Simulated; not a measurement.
# Sb4O2, PBE: a self-consistent calculation at fixed positions

Program: an electronic-structure code (development build), plane waves with its own PAW datasets. The cell is a known structure type with other elements put in, at an estimated volume. It was generated, and needn't be a real material.

## Input

Lengths are in Å, energies in eV and positions fractional. Keys for the starting density, mixing and convergence are left out.

```yaml
crystal:
  lattice:
    - [1.753959, 3.037941, 0.0]
    - [-1.753959, 3.037941, 0.0]
    - [0.0, -2.025294, 12.584339]
  atoms:
    - { symbol: Sb, position: [0.29, 0.29, 0.87] }
    - { symbol: Sb, position: [0.71, 0.71, 0.13] }
    - { symbol: Sb, position: [0.123, 0.123, 0.369] }
    - { symbol: Sb, position: [0.877, 0.877, 0.631] }
    - { symbol: O, position: [0.417, 0.417, 0.251] }
    - { symbol: O, position: [0.583, 0.583, 0.749] }
kpoints:
  mp_grid: { grid: [6, 6, 2], shift: [0.0, 0.0, 0.5] }
magnetization:
  spin_polarized: false
scf:
  occupations: { method: fermi_dirac, width: 0.118 }
  lower_state_search: "off"
hamiltonian:
  pseudopotentials: { kind: paw }
  xc: pbe
basis:
  ecutwfc: 420
```

## Result

- Free energy: -27067.7315 eV per cell, -4511.2886 eV per atom (its zero depends on the PAW datasets)
- Energy extrapolated to zero smearing: -27067.6624 eV per cell
- Valence electrons: 72
- k-points at the start of the run: 21
- Spin: not polarised

Electrons near each atom are the smooth valence density's integral over a sphere (radii in Å: Sb 1.40, O 0.95). The spheres may overlap, only waves up to 11 Å⁻¹ are summed, and the values aren't ionic charges.

| Atom | Electrons |
|---|---|
| Sb 1 | 12.81 |
| Sb 2 | 12.81 |
| Sb 3 | 12.81 |
| Sb 4 | 12.81 |
| O 5 | 5.49 |
| O 6 | 5.49 |

Long-wave Fourier components of the smooth valence density, as its integral over the cell times exp(-iG·r), in electrons:

| h k l | d, Å | Re | Im |
|---|---|---|---|
| 0 0 1 | 12.584 | 0.06 | 0.00 |
| 0 0 2 | 6.292 | -14.7 | 0.00 |
| 0 0 3 | 4.195 | 0.44 | 0.00 |
| 0 0 4 | 3.146 | -27.2 | 0.00 |
| 0 1 0 | 3.028 | 0.62 | 0.00 |
| 1 0 0 | 3.028 | 0.62 | 0.00 |
| 1 1 -1 | 3.028 | 0.63 | 0.00 |
| 1 1 0 | 2.999 | -10.5 | 0.00 |
| 0 1 -1 | 2.999 | -10.5 | 0.00 |
| 1 0 -1 | 2.999 | -10.5 | 0.00 |
| 0 1 1 | 2.892 | -12.1 | 0.00 |
| 1 0 1 | 2.892 | -12.1 | 0.00 |
| 1 1 -2 | 2.892 | -12.1 | 0.00 |
| 1 1 1 | 2.818 | -21.0 | 0.00 |

This state isn't known to be the ground state.
